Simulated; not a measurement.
# Se8Sm6, PBEsol: a self-consistent calculation at fixed positions

Program: an electronic-structure code (development build), plane waves with its own PAW datasets. The cell is strained, with displaced atoms. It was generated, and needn't be a real material.

## Input

Lengths are in Å, energies in eV and positions fractional. Keys for the starting density, mixing and convergence are left out.

```yaml
crystal:
  lattice:
    - [-4.490305, 4.539905, 4.649938]
    - [4.408992, -4.568317, 4.597037]
    - [4.475143, 4.553155, -4.67835]
  atoms:
    - { symbol: Se, position: [0.156623, 0.171353, 0.167828] }
    - { symbol: Se, position: [0.830545, 0.519882, 0.99998] }
    - { symbol: Se, position: [0.507704, 0.000499, 0.328737] }
    - { symbol: Se, position: [0.002442, 0.813887, 0.491145] }
    - { symbol: Se, position: [0.340544, 0.483522, 0.00298] }
    - { symbol: Se, position: [0.669035, 0.67824, 0.67939] }
    - { symbol: Se, position: [0.995569, 0.339122, 0.504655] }
    - { symbol: Se, position: [0.508603, 0.995247, 0.843311] }
    - { symbol: Sm, position: [0.230805, 0.60977, 0.35631] }
    - { symbol: Sm, position: [0.384058, 0.248601, 0.631967] }
    - { symbol: Sm, position: [0.748395, 0.872583, 0.126687] }
    - { symbol: Sm, position: [0.107256, 0.748174, 0.883266] }
    - { symbol: Sm, position: [0.622462, 0.384886, 0.247897] }
    - { symbol: Sm, position: [0.857973, 0.14906, 0.770734] }
kpoints:
  mp_grid: { grid: [3, 3, 3], shift: [0.5, 0.0, 0.5] }
magnetization:
  spin_polarized: false
scf:
  occupations: { method: cold, width: 0.0783 }
  lower_state_search: "off"
hamiltonian:
  pseudopotentials: { kind: paw }
  xc: pbesol
basis:
  ecutwfc: 420
```

## Result

- Free energy: -92258.0662 eV per cell, -6589.8619 eV per atom (its zero depends on the PAW datasets)
- Energy extrapolated to zero smearing: -92257.9223 eV per cell
- Valence electrons: 224
- k-points at the start of the run: 14
- Spin: not polarised

Electrons near each atom are the smooth valence density's integral over a sphere (radii in Å: Se 1.40, Sm 1.40). The spheres may overlap, only waves up to 11 Å⁻¹ are summed, and the values aren't ionic charges.

| Atom | Electrons |
|---|---|
| Se 1 | 15.02 |
| Se 2 | 15.10 |
| Se 3 | 14.99 |
| Se 4 | 15.00 |
| Se 5 | 15.01 |
| Se 6 | 15.00 |
| Se 7 | 14.98 |
| Se 8 | 15.01 |
| Sm 9 | 13.62 |
| Sm 10 | 13.59 |
| Sm 11 | 13.64 |
| Sm 12 | 13.60 |
| Sm 13 | 13.62 |
| Sm 14 | 13.61 |

Long-wave Fourier components of the smooth valence density, as the integral over the cell of the density times exp(-iG·r), in electrons:

| h k l | d, Å | Re | Im |
|---|---|---|---|
| 0 1 -1 | 6.503 | 0.03 | -0.16 |
| 1 0 -1 | 6.464 | 2.48 | 4.41 |
| 1 0 0 | 6.463 | 0.96 | 5.37 |
| 1 -1 0 | 6.365 | -1.18 | -1.64 |
| 0 1 0 | 6.349 | -4.47 | 0.51 |
| 0 0 1 | 6.343 | 6.02 | -2.22 |
| 1 1 -1 | 4.623 | -1.00 | 1.11 |
| 1 -1 1 | 4.546 | 6.67 | -0.75 |
| 1 -1 -1 | 4.441 | 4.48 | 3.15 |
| 1 1 -2 | 3.767 | 17.0 | -6.07 |
| 2 0 -1 | 3.756 | -11.9 | -4.47 |
| 0 2 -1 | 3.725 | 17.2 | 13.1 |
| 0 1 -2 | 3.722 | -13.3 | 5.88 |
| 2 -1 0 | 3.716 | 10.3 | 2.08 |

This state isn't known to be the ground state. Spin polarisation was switched off, and a magnetic state may lie much lower.
